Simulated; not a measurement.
# NaBa2ReO6, a composed functional: a self-consistent calculation at fixed positions

Program: an electronic-structure code (development build), plane waves with its own PAW datasets. The cell is strained, with displaced atoms. It was generated, and needn't be a real material.

## Input

Lengths are in Å, energies in eV and positions fractional. Keys for the starting density, mixing and convergence are left out.

```yaml
crystal:
  lattice:
    - [-0.032446, 4.20609, 4.142047]
    - [4.156302, -0.023406, 4.133007]
    - [4.153061, 4.193809, -0.020165]
  atoms:
    - { symbol: Na, position: [0.510325, 0.497742, 0.490743] }
    - { symbol: Ba, position: [0.252286, 0.254898, 0.259182] }
    - { symbol: Ba, position: [0.738852, 0.732524, 0.757107] }
    - { symbol: Re, position: [0.001239, 0.984968, 0.998328] }
    - { symbol: O, position: [0.787554, 0.227133, 0.217173] }
    - { symbol: O, position: [0.235259, 0.784968, 0.221304] }
    - { symbol: O, position: [0.228256, 0.781752, 0.75994] }
    - { symbol: O, position: [0.786797, 0.22488, 0.750967] }
    - { symbol: O, position: [0.238491, 0.220735, 0.768861] }
    - { symbol: O, position: [0.783941, 0.778694, 0.208883] }
kpoints:
  mp_grid: { grid: [2, 2, 2], shift: [0, 0, 0] }
magnetization:
  spin_polarized: false
scf:
  occupations: { method: fermi_dirac }
hamiltonian:
  pseudopotentials: { kind: paw }
  xc:
    exchange: pbe
    correlation: pbe
    exx: { coeff: 0.468, omega: 0.19 }
basis:
  ecutwfc: 420
```

## Result

The hybrid ran on the mesh above. Its free energy and density were then corrected to a 4×4×4 mesh, by adding the change that a PBE run showed between the two meshes.

- Free energy: -27683.4051 eV per cell, -2768.3405 eV per atom (its zero depends on the PAW datasets)
- Valence electrons: 80
- k-points at the start of the run: 8
- Spin: not polarised

Electrons near each atom are the smooth valence density's integral over a sphere (radii in Å: Na 1.40, Ba 1.40, Re 1.40, O 0.95). The spheres may overlap, only waves up to 11 Å⁻¹ are summed, and the values aren't ionic charges.

| Atom | Electrons |
|---|---|
| Na 1 | 8.59 |
| Ba 2 | 7.31 |
| Ba 3 | 7.31 |
| Re 4 | 14.87 |
| O 5 | 5.75 |
| O 6 | 5.75 |
| O 7 | 5.80 |
| O 8 | 5.75 |
| O 9 | 5.74 |
| O 10 | 5.87 |

Long-wave Fourier components of the smooth valence density, as its integral over the cell times exp(-iG·r), in electrons:

| h k l | d, Å | Re | Im |
|---|---|---|---|
| 1 0 0 | 4.843 | 8.22 | -0.02 |
| 0 1 0 | 4.829 | 8.37 | 0.59 |
| 0 0 1 | 4.825 | 7.81 | 0.11 |
| 1 1 1 | 4.793 | 8.26 | 0.85 |
| 1 0 1 | 4.212 | 17.8 | 0.28 |
| 0 1 1 | 4.171 | 17.9 | 2.66 |
| 1 1 0 | 4.147 | 18.1 | -1.43 |
| 1 -1 0 | 2.976 | 13.0 | -1.54 |
| 0 1 -1 | 2.959 | 12.9 | 1.65 |
| 1 0 -1 | 2.951 | 12.8 | 0.40 |
| 2 1 1 | 2.951 | 12.4 | 1.43 |
| 1 1 2 | 2.951 | 12.2 | 0.43 |
| 1 2 1 | 2.931 | 12.3 | 1.83 |
| 1 -1 1 | 2.540 | 0.40 | -0.56 |

This state isn't known to be the ground state.
